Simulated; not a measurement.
# Er3Ge2NiAl3, PBE: a self-consistent calculation at fixed positions

Program: an electronic-structure code (development build), plane waves with its own PAW datasets. The cell is strained, with displaced atoms. It was generated, and needn't be a real material.

## Input

Lengths are in Å, energies in eV and positions fractional. Keys for the starting density, mixing and convergence are left out.

```yaml
crystal:
  lattice:
    - [6.768771, 0.102362, -0.015825]
    - [-3.295737, 5.9225, 0.048425]
    - [-0.009602, 0.028386, 4.258006]
  atoms:
    - { symbol: Er, position: [0.999328, 0.396907, 0.528626] }
    - { symbol: Er, position: [0.399416, 0.997948, 0.495354] }
    - { symbol: Er, position: [0.58285, 0.583454, 0.515734] }
    - { symbol: Ge, position: [0.664805, 0.329379, 0.980838] }
    - { symbol: Ge, position: [0.321444, 0.642517, 0.003897] }
    - { symbol: Ni, position: [0.009215, 0.001955, 0.513444] }
    - { symbol: Al, position: [0.764426, 0.997821, 0.013557] }
    - { symbol: Al, position: [0.23798, 0.239858, 0.998721] }
    - { symbol: Al, position: [0.981658, 0.744296, 0.99348] }
kpoints:
  mp_grid: { grid: [3, 3, 4], shift: [0.0, 0.0, 0.5] }
magnetization:
  spin_polarized: false
scf:
  occupations: { method: fermi_dirac }
  lower_state_search: "off"
hamiltonian:
  pseudopotentials: { kind: paw }
  xc: pbe
basis:
  ecutwfc: 420
```

## Result

- Free energy: -52306.2273 eV per cell, -5811.8030 eV per atom (its zero depends on the PAW datasets)
- Energy extrapolated to zero smearing: -52305.3952 eV per cell
- Valence electrons: 121
- k-points at the start of the run: 18
- Spin: not polarised

Electrons near each atom are the smooth valence density's integral over a sphere (radii in Å: Er 1.40, Ge 1.40, Ni 1.38, Al 1.40). The spheres may overlap, only waves up to 11 Å⁻¹ are summed, and the values aren't ionic charges.

| Atom | Electrons |
|---|---|
| Er 1 | 20.11 |
| Er 2 | 20.09 |
| Er 3 | 20.07 |
| Ge 4 | 13.18 |
| Ge 5 | 13.16 |
| Ni 6 | 17.66 |
| Al 7 | 2.12 |
| Al 8 | 2.24 |
| Al 9 | 2.15 |

Long-wave Fourier components of the smooth valence density, as its integral over the cell times exp(-iG·r), in electrons:

| h k l | d, Å | Re | Im |
|---|---|---|---|
| 0 1 0 | 5.971 | -7.98 | -3.16 |
| 1 0 0 | 5.964 | -5.92 | -2.98 |
| 1 -1 0 | 5.813 | -4.66 | 0.26 |
| 0 0 1 | 4.258 | -40.8 | 6.74 |
| 0 1 1 | 3.489 | -12.7 | -2.87 |
| 1 1 0 | 3.477 | 17.1 | -29.6 |
| 1 0 1 | 3.469 | -14.7 | 4.49 |
| 1 0 -1 | 3.461 | -10.2 | -0.70 |
| 1 -1 -1 | 3.453 | -13.2 | 0.59 |
| 0 1 -1 | 3.445 | -17.1 | 3.91 |
| 1 -1 1 | 3.417 | -14.2 | 1.32 |
| 1 -2 0 | 3.387 | 12.2 | -33.5 |
| 2 -1 0 | 3.383 | 13.4 | 28.9 |
| 0 2 0 | 2.986 | 31.3 | -0.01 |

This state isn't known to be the ground state.
